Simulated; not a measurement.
# Cd2Au2Ba2, PBE: a self-consistent calculation at fixed positions

Program: an electronic-structure code (development build), plane waves with its own PAW datasets. The cell is a known structure type with other elements put in, at an estimated volume. It was generated, and needn't be a real material.

## Input

Lengths are in Å, energies in eV and positions fractional. Keys for the starting density, mixing and convergence are left out.

```yaml
crystal:
  lattice:
    - [2.382164, 4.126029, 0.0]
    - [-2.382164, 4.126029, 0.0]
    - [0.0, 0.0, 9.01088]
  atoms:
    - { symbol: Cd, position: [0.3333, 0.3334, 0.75] }
    - { symbol: Cd, position: [0.6666, 0.6667, 0.25] }
    - { symbol: Au, position: [0.0, 0.0, 0.0] }
    - { symbol: Au, position: [0.0, 0.0, 0.5] }
    - { symbol: Ba, position: [0.3333, 0.3334, 0.25] }
    - { symbol: Ba, position: [0.6666, 0.6667, 0.75] }
kpoints:
  mp_grid: { grid: [4, 4, 2], shift: [0.0, 0.0, 0.0] }
magnetization:
  spin_polarized: false
scf:
  occupations: { method: fermi_dirac }
  lower_state_search: "off"
hamiltonian:
  pseudopotentials: { kind: paw }
  xc: pbe
basis:
  ecutwfc: 420
```

## Result

- Free energy: -54704.2603 eV per cell, -9117.3767 eV per atom (its zero depends on the PAW datasets)
- Energy extrapolated to zero smearing: -54704.1501 eV per cell
- Valence electrons: 98
- k-points at the start of the run: 14
- Spin: not polarised

Electrons near each atom are the smooth valence density's integral over a sphere (radii in Å: Cd 1.40, Au 1.40, Ba 1.40). The spheres may overlap, only waves up to 11 Å⁻¹ are summed, and the values aren't ionic charges.

| Atom | Electrons |
|---|---|
| Cd 1 | 18.93 |
| Cd 2 | 18.93 |
| Au 3 | 17.71 |
| Au 4 | 17.71 |
| Ba 5 | 7.53 |
| Ba 6 | 7.53 |

Long-wave Fourier components of the smooth valence density, as its integral over the cell times exp(-iG·r), in electrons:

| h k l | d, Å | Re | Im |
|---|---|---|---|
| 0 0 2 | 4.505 | -14.3 | 0.00 |
| 0 1 0 | 4.126 | 7.94 | 0.01 |
| 1 0 0 | 4.126 | 7.94 | -0.01 |
| 1 1 0 | 4.126 | 7.95 | 0.00 |
| 0 1 1 | 3.752 | 18.2 | -0.01 |
| 0 1 -1 | 3.752 | -18.2 | 0.01 |
| 1 0 1 | 3.752 | 18.2 | 0.01 |
| 1 0 -1 | 3.752 | -18.2 | -0.01 |
| 1 1 1 | 3.752 | -18.2 | 0.00 |
| 1 1 -1 | 3.752 | 18.2 | 0.00 |
| 0 1 2 | 3.043 | 40.8 | -0.01 |
| 0 1 -2 | 3.043 | 40.8 | -0.01 |
| 1 0 2 | 3.043 | 40.8 | 0.01 |
| 1 0 -2 | 3.043 | 40.8 | 0.01 |

This state isn't known to be the ground state.
